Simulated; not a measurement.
# Pt3Y3Sn3, r2SCAN: a self-consistent calculation at fixed positions

Program: an electronic-structure code (development build), plane waves with its own PAW datasets. The cell is a known structure type with other elements put in, then strained and with its atoms displaced. It was generated, and needn't be a real material.

## Input

Lengths are in Å, energies in eV and positions fractional. Keys for the starting density, mixing and convergence are left out.

```yaml
crystal:
  lattice:
    - [7.377342, 0.057994, 0.030689]
    - [-3.638447, 6.502367, -0.081937]
    - [0.016408, -0.041111, 3.86936]
  atoms:
    - { symbol: Pt, position: [0.340977, 0.677629, 0.013677] }
    - { symbol: Pt, position: [0.664381, 0.330791, 0.001496] }
    - { symbol: "Y", position: [0.617456, 0.001306, 0.519922] }
    - { symbol: "Y", position: [0.382432, 0.391471, 0.466441] }
    - { symbol: "Y", position: [0.99766, 0.597481, 0.497601] }
    - { symbol: Pt, position: [0.00686, 0.000202, 0.510712] }
    - { symbol: Sn, position: [0.254166, 0.989598, 0.002979] }
    - { symbol: Sn, position: [0.734621, 0.735197, 0.980308] }
    - { symbol: Sn, position: [0.00454, 0.272156, 0.990537] }
kpoints:
  mp_grid: { grid: [3, 3, 5], shift: [0.5, 0.0, 0.5] }
magnetization:
  spin_polarized: false
scf:
  occupations: { method: fermi_dirac }
  lower_state_search: "off"
hamiltonian:
  pseudopotentials: { kind: paw }
  xc: r2scan
basis:
  ecutwfc: 500
```

## Result

- Free energy: -67315.6437 eV per cell, -7479.5160 eV per atom (its zero depends on the PAW datasets)
- Energy extrapolated to zero smearing: -67315.6011 eV per cell
- Valence electrons: 129
- k-points at the start of the run: 23
- Spin: not polarised

Electrons near each atom are the smooth valence density's integral over a sphere (radii in Å: Pt 1.40, Y 1.40, Sn 1.40). The spheres may overlap, only waves up to 11 Å⁻¹ are summed, and the values aren't ionic charges.

| Atom | Electrons |
|---|---|
| Pt 1 | 17.17 |
| Pt 2 | 17.12 |
| Y 3 | 8.93 |
| Y 4 | 8.92 |
| Y 5 | 8.92 |
| Pt 6 | 17.26 |
| Sn 7 | 12.48 |
| Sn 8 | 12.46 |
| Sn 9 | 12.49 |

Long-wave Fourier components of the smooth valence density, as the integral over the cell of the density times exp(-iG·r), in electrons:

| h k l | d, Å | Re | Im |
|---|---|---|---|
| 0 1 0 | 6.530 | 5.14 | 0.66 |
| 1 0 0 | 6.466 | 5.45 | -0.68 |
| 1 -1 0 | 6.380 | 4.33 | 0.42 |
| 0 0 1 | 3.869 | 22.7 | 0.55 |
| 1 1 0 | 3.775 | 18.9 | -8.05 |
| 1 -2 0 | 3.724 | 19.0 | -6.72 |
| 2 -1 0 | 3.688 | 18.2 | 3.92 |
| 0 1 -1 | 3.359 | -12.3 | -1.64 |
| 1 -1 1 | 3.334 | -14.1 | 0.32 |
| 1 0 -1 | 3.324 | -10.7 | -1.85 |
| 1 0 1 | 3.316 | -17.3 | 2.39 |
| 0 1 1 | 3.298 | -13.1 | 3.84 |
| 1 -1 -1 | 3.282 | -13.2 | -1.16 |
| 0 2 0 | 3.265 | -1.28 | 2.74 |

This state isn't known to be the ground state.
